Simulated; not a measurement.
# Pt3ZnHf2, a composed functional: a self-consistent calculation at fixed positions

Program: an electronic-structure code (development build), plane waves with its own PAW datasets. The cell is a known structure type with other elements put in, at an estimated volume, with no exact symmetry. It was generated, and needn't be a real material.

## Input

Lengths are in Å, energies in eV and positions fractional. Keys for the starting density, mixing and convergence are left out.

```yaml
crystal:
  lattice:
    - [3.62519336, 0.02251832, -0.00877542]
    - [0.02251832, 3.63693254, -0.03096735]
    - [-0.0192332, -0.06786825, 8.06623628]
  atoms:
    - { symbol: Pt, position: [0.448016, 0.505782, 0.009489] }
    - { symbol: Zn, position: [0.983973, 0.946184, 0.98514] }
    - { symbol: Hf, position: [0.002599, 0.45362, 0.734161] }
    - { symbol: Hf, position: [0.557713, 0.00545, 0.267475] }
    - { symbol: Pt, position: [0.033675, 0.479779, 0.394261] }
    - { symbol: Pt, position: [0.499933, 0.027787, 0.61958] }
kpoints:
  mp_grid: { grid: [5, 5, 3], shift: [0.5, 0.0, 0.5] }
magnetization:
  spin_polarized: false
scf:
  occupations: { method: fermi_dirac }
  lower_state_search: "off"
hamiltonian:
  pseudopotentials: { kind: paw }
  xc:
    exchange: { pbe: { weight: 1.0, kappa: 0.839, mu: 0.2337 } }
    correlation: lda
basis:
  ecutwfc: 420
```

## Result

- Free energy: -72926.9869 eV per cell, -12154.4978 eV per atom (its zero depends on the PAW datasets)
- Energy extrapolated to zero smearing: -72926.9323 eV per cell
- Valence electrons: 118
- k-points at the start of the run: 38
- Spin: not polarised

Electrons near each atom are the smooth valence density's integral over a sphere (radii in Å: Pt 1.40, Zn 1.40, Hf 1.40). The spheres may overlap, only waves up to 11 Å⁻¹ are summed, and the values aren't ionic charges.

| Atom | Electrons |
|---|---|
| Pt 1 | 17.26 |
| Zn 2 | 11.77 |
| Hf 3 | 24.20 |
| Hf 4 | 24.06 |
| Pt 5 | 17.15 |
| Pt 6 | 17.20 |

Long-wave Fourier components of the smooth valence density, as its integral over the cell times exp(-iG·r), in electrons:

| h k l | d, Å | Re | Im |
|---|---|---|---|
| 0 0 1 | 8.065 | -2.53 | 1.20 |
| 0 0 2 | 4.033 | -12.8 | 0.26 |
| 0 1 0 | 3.636 | -3.26 | -6.57 |
| 1 0 0 | 3.625 | -1.78 | 0.77 |
| 0 1 -1 | 3.336 | -8.00 | 26.0 |
| 1 0 -1 | 3.312 | -7.80 | -23.4 |
| 1 0 1 | 3.301 | 2.14 | 20.1 |
| 0 1 1 | 3.294 | 1.88 | -12.4 |
| 0 1 -2 | 2.724 | -2.91 | 17.7 |
| 1 0 -2 | 2.702 | -1.06 | -23.3 |
| 1 0 2 | 2.690 | -0.75 | 7.01 |
| 0 0 3 | 2.688 | 37.5 | -1.08 |
| 0 1 2 | 2.678 | -6.32 | -2.20 |
| 1 1 0 | 2.583 | -32.0 | 10.1 |

This state isn't known to be the ground state.
